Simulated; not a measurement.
# Eu6Ag3, r2SCAN: a self-consistent calculation at fixed positions

Program: an electronic-structure code (development build), plane waves with its own PAW datasets. The cell is a crystal's, with a point defect. It was generated, and needn't be a real material.

## Input

Lengths are in Å, energies in eV and positions fractional. Keys for the starting density, mixing and convergence are left out.

```yaml
crystal:
  lattice:
    - [8.357837, 0.045894, 0.024132]
    - [0.045894, 8.097164, 0.020845]
    - [0.012877, 0.011123, 4.370443]
  atoms:
    - { symbol: Eu, position: [0.173863, 0.643856, 0.511176] }
    - { symbol: Eu, position: [0.314, 0.167193, 0.553601] }
    - { symbol: Eu, position: [0.820986, 0.337946, 0.519813] }
    - { symbol: Eu, position: [0.646726, 0.794725, 0.548215] }
    - { symbol: Ag, position: [0.383081, 0.903418, 0.026983] }
    - { symbol: Ag, position: [0.152247, 0.356738, 0.015569] }
    - { symbol: Ag, position: [0.890635, 0.621327, 0.968488] }
    - { symbol: Eu, position: [0.974665, 0.970421, 0.992438] }
    - { symbol: Eu, position: [0.511449, 0.493289, 0.03797] }
kpoints:
  mp_grid: { grid: [2, 3, 4], shift: [0.0, 0.0, 0.0] }
magnetization:
  spin_polarized: false
scf:
  occupations: { method: gaussian, width: 0.1486 }
  lower_state_search: standard
hamiltonian:
  pseudopotentials: { kind: paw }
  xc: r2scan
basis:
  ecutwfc: 500
```

## Result

- Free energy: -75448.0306 eV per cell, -8383.1145 eV per atom (its zero depends on the PAW datasets)
- Energy extrapolated to zero smearing: -75447.8158 eV per cell
- Valence electrons: 159
- k-points at the start of the run: 14
- Spin: not polarised

Electrons near each atom are the smooth valence density's integral over a sphere (radii in Å: Eu 1.40, Ag 1.40). The spheres may overlap, only waves up to 11 Å⁻¹ are summed, and the values aren't ionic charges.

| Atom | Electrons |
|---|---|
| Eu 1 | 14.67 |
| Eu 2 | 14.69 |
| Eu 3 | 14.66 |
| Eu 4 | 14.69 |
| Ag 5 | 18.07 |
| Ag 6 | 18.14 |
| Ag 7 | 18.16 |
| Eu 8 | 14.69 |
| Eu 9 | 14.72 |

Long-wave Fourier components of the smooth valence density, as its integral over the cell times exp(-iG·r), in electrons:

| h k l | d, Å | Re | Im |
|---|---|---|---|
| 1 0 0 | 8.357 | 9.10 | -13.4 |
| 0 1 0 | 8.097 | -15.3 | 11.2 |
| 1 1 0 | 5.848 | -24.0 | -15.7 |
| 1 -1 0 | 5.783 | 3.22 | -3.51 |
| 0 0 1 | 4.370 | 22.1 | 6.87 |
| 2 0 0 | 4.179 | -3.37 | 14.3 |
| 0 2 0 | 4.048 | 1.27 | 14.1 |
| 1 0 1 | 3.882 | 5.27 | -4.81 |
| 1 0 -1 | 3.864 | 14.0 | -12.7 |
| 0 1 1 | 3.854 | -4.08 | 9.53 |
| 0 1 -1 | 3.838 | -1.34 | 6.37 |
| 2 1 0 | 3.730 | 7.46 | 30.1 |
| 2 -1 0 | 3.697 | 1.79 | 4.21 |
| 1 2 0 | 3.659 | -4.89 | -12.7 |

This state isn't known to be the ground state.
